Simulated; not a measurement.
# Br7Mn2V3, PBE: a self-consistent calculation at fixed positions

Program: an electronic-structure code (development build), plane waves with its own PAW datasets. The cell is a known structure type with other elements put in, then strained and with its atoms displaced. It was generated, and needn't be a real material.

## Input

Lengths are in Å, energies in eV and positions fractional. Keys for the starting density, mixing and convergence are left out.

```yaml
crystal:
  lattice:
    - [0.020663, 4.781807, -0.118668]
    - [4.700186, 0.020663, -0.154057]
    - [2.759142, 2.708361, -12.296315]
  atoms:
    - { symbol: Br, position: [0.003072, 0.990979, 0.00386] }
    - { symbol: Mn, position: [0.398248, 0.379957, 0.205519] }
    - { symbol: Mn, position: [0.605219, 0.604173, 0.799092] }
    - { symbol: Br, position: [0.578689, 0.092443, 0.813187] }
    - { symbol: Br, position: [0.113788, 0.597238, 0.806905] }
    - { symbol: Br, position: [0.405041, 0.898007, 0.192827] }
    - { symbol: Br, position: [0.91468, 0.409541, 0.183816] }
    - { symbol: Br, position: [0.314205, 0.280721, 0.392867] }
    - { symbol: Br, position: [0.690583, 0.710107, 0.610282] }
    - { symbol: V, position: [0.511629, 0.499927, 0.001124] }
    - { symbol: V, position: [0.171637, 0.172436, 0.641677] }
    - { symbol: V, position: [0.820884, 0.826218, 0.361735] }
kpoints:
  mp_grid: { grid: [4, 4, 2], shift: [0.5, 0.5, 0.0] }
magnetization:
  spin_polarized: false
scf:
  occupations: { method: fermi_dirac, width: 0.0153 }
  lower_state_search: "off"
hamiltonian:
  pseudopotentials: { kind: paw }
  xc: pbe
basis:
  ecutwfc: 420
```

## Result

- Free energy: -36006.8743 eV per cell, -3000.5729 eV per atom (its zero depends on the PAW datasets)
- Energy extrapolated to zero smearing: -36006.8579 eV per cell
- Valence electrons: 118
- k-points at the start of the run: 16
- Spin: not polarised

Electrons near each atom are the smooth valence density's integral over a sphere (radii in Å: Br 1.40, Mn 1.40, V 1.40). The spheres may overlap, only waves up to 11 Å⁻¹ are summed, and the values aren't ionic charges.

| Atom | Electrons |
|---|---|
| Br 1 | 6.04 |
| Mn 2 | 15.03 |
| Mn 3 | 15.04 |
| Br 4 | 6.23 |
| Br 5 | 6.22 |
| Br 6 | 6.24 |
| Br 7 | 6.20 |
| Br 8 | 6.14 |
| Br 9 | 6.14 |
| V 10 | 11.71 |
| V 11 | 11.46 |
| V 12 | 11.45 |

Long-wave Fourier components of the smooth valence density, as its integral over the cell times exp(-iG·r), in electrons:

| h k l | d, Å | Re | Im |
|---|---|---|---|
| 0 0 1 | 12.129 | 11.3 | -0.05 |
| 0 0 2 | 6.065 | -23.6 | 0.10 |
| 1 0 1 | 4.732 | -20.1 | 0.57 |
| 0 1 1 | 4.664 | -23.1 | -0.64 |
| 1 0 0 | 4.644 | -20.3 | 0.05 |
| 0 1 0 | 4.552 | -17.2 | -0.32 |
| 1 0 2 | 4.205 | -8.46 | 0.04 |
| 0 1 2 | 4.179 | -9.76 | 0.80 |
| 0 0 3 | 4.043 | 1.02 | -0.61 |
| 1 0 -1 | 4.026 | -9.27 | 0.35 |
| 0 1 -1 | 3.948 | -8.64 | 0.66 |
| 1 0 3 | 3.492 | 25.1 | -0.54 |
| 0 1 3 | 3.489 | 25.3 | 0.51 |
| 1 1 1 | 3.358 | 45.6 | 0.36 |

This state isn't known to be the ground state.
